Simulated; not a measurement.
# PS, a composed functional: a self-consistent calculation at fixed positions

Program: an electronic-structure code (development build), plane waves with its own PAW datasets. The system is an isolated atom, molecule or cluster in a periodic box.

## Input

Lengths are in Å, energies in eV and positions fractional. Keys for the starting density, mixing and convergence are left out.

```yaml
crystal:
  lattice:
    - [10.707682, 0.0, 0.0]
    - [0.0, 9.777496, 0.0]
    - [0.0, 0.0, 10.174312]
  atoms:
    - { symbol: P, position: [0.967658, 0.372081, 0.596318] }
    - { symbol: S, position: [0.953271, 0.262271, 0.748793] }
kpoints:
  mp_grid: { grid: [1, 1, 1], shift: [0.0, 0.0, 0.0] }
magnetization:
  spin_polarized: false
scf:
  occupations: { method: fermi_dirac }
  lower_state_search: "off"
hamiltonian:
  pseudopotentials: { kind: paw }
  xc:
    exchange: { pbe: { weight: 1.0, kappa: 0.464, mu: 0.1866 } }
    correlation: lyp
basis:
  ecutwfc: 420
```

## Result

- Free energy: -1639.1496 eV per cell, -819.5748 eV per atom (its zero depends on the PAW datasets)
- Energy extrapolated to zero smearing: -1639.0372 eV per cell
- Valence electrons: 11
- k-points at the start of the run: 1
- Spin: not polarised

Electrons near each atom are the smooth valence density's integral over a sphere (radii in Å: P 1.39, S 1.32). The spheres may overlap, only waves up to 11 Å⁻¹ are summed, and the values aren't ionic charges.

| Atom | Electrons |
|---|---|
| P 1 | 4.48 |
| S 2 | 5.37 |

Long-wave Fourier components of the smooth valence density, as its integral over the cell times exp(-iG·r), in electrons:

| h k l | d, Å | Re | Im |
|---|---|---|---|
| 1 0 0 | 10.708 | 9.83 | 2.54 |
| 0 0 1 | 10.174 | -3.74 | 8.17 |
| 0 1 0 | 9.777 | -3.52 | -8.75 |
| 1 0 1 | 7.376 | -5.35 | 6.60 |
| 1 0 -1 | 7.376 | -1.38 | -8.00 |
| 1 1 0 | 7.220 | -1.08 | -8.52 |
| 1 -1 0 | 7.220 | -5.25 | 7.14 |
| 0 1 1 | 7.050 | 9.10 | 0.44 |
| 0 1 -1 | 7.050 | -4.51 | 4.45 |
| 1 1 1 | 5.888 | 8.09 | 2.52 |
| 1 1 -1 | 5.888 | -4.89 | 2.74 |
| 1 -1 1 | 5.888 | -3.15 | -5.28 |
| 1 -1 -1 | 5.888 | 8.20 | 1.72 |
| 2 0 0 | 5.354 | 7.03 | 3.92 |

This state isn't known to be the ground state.
